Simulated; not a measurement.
# K2As4, a composed functional: a self-consistent calculation at fixed positions

Program: an electronic-structure code (development build), plane waves with its own PAW datasets. The cell is a known structure type with other elements put in, then strained and with its atoms displaced. It was generated, and needn't be a real material.

## Input

Lengths are in Å, energies in eV and positions fractional. Keys for the starting density, mixing and convergence are left out.

```yaml
crystal:
  lattice:
    - [5.054753, -0.050169, -0.008138]
    - [-0.042222, 4.220609, 0.011517]
    - [-1.859147, 0.042734, 8.817172]
  atoms:
    - { symbol: K, position: [0.393822, 0.237599, 0.286184] }
    - { symbol: K, position: [0.600484, 0.765626, 0.728015] }
    - { symbol: As, position: [0.816495, 0.273906, 0.019034] }
    - { symbol: As, position: [0.154359, 0.754488, 0.975723] }
    - { symbol: As, position: [0.055366, 0.24937, 0.611946] }
    - { symbol: As, position: [0.960035, 0.747629, 0.39022] }
kpoints:
  mp_grid: { grid: [4, 4, 2], shift: [0.0, 0.5, 0.0] }
magnetization:
  spin_polarized: false
scf:
  occupations: { method: fermi_dirac }
  lower_state_search: "off"
hamiltonian:
  pseudopotentials: { kind: paw }
  xc: { exchange: { rpw86: 0.81, pbe: 0.19 }, correlation: pbe }
basis:
  ecutwfc: 420
```

## Result

- Free energy: -22634.6448 eV per cell, -3772.4408 eV per atom (its zero depends on the PAW datasets)
- Energy extrapolated to zero smearing: -22634.5810 eV per cell
- Valence electrons: 78
- k-points at the start of the run: 16
- Spin: not polarised

Electrons near each atom are the smooth valence density's integral over a sphere (radii in Å: K 1.40, As 1.40). The spheres may overlap, only waves up to 11 Å⁻¹ are summed, and the values aren't ionic charges.

| Atom | Electrons |
|---|---|
| K 1 | 7.85 |
| K 2 | 7.86 |
| As 3 | 13.70 |
| As 4 | 13.70 |
| As 5 | 13.68 |
| As 6 | 13.69 |

Long-wave Fourier components of the smooth valence density, as its integral over the cell times exp(-iG·r), in electrons:

| h k l | d, Å | Re | Im |
|---|---|---|---|
| 0 0 1 | 8.814 | 3.35 | 0.75 |
| 1 0 0 | 4.944 | 25.5 | -0.23 |
| 1 0 -1 | 4.754 | -3.89 | 2.28 |
| 0 0 2 | 4.407 | 15.5 | 1.81 |
| 0 1 0 | 4.220 | -0.46 | 0.12 |
| 1 0 1 | 3.974 | -4.30 | 2.36 |
| 0 1 1 | 3.814 | -1.62 | 1.02 |
| 0 1 -1 | 3.798 | -1.33 | -0.02 |
| 1 0 -2 | 3.693 | 21.9 | 0.61 |
| 1 -1 0 | 3.239 | -6.85 | -3.61 |
| 1 -1 -1 | 3.189 | -3.64 | -3.10 |
| 1 1 0 | 3.181 | 4.18 | 0.23 |
| 1 1 -1 | 3.124 | 4.52 | -0.34 |
| 0 1 2 | 3.056 | -23.8 | 0.17 |

This state isn't known to be the ground state.
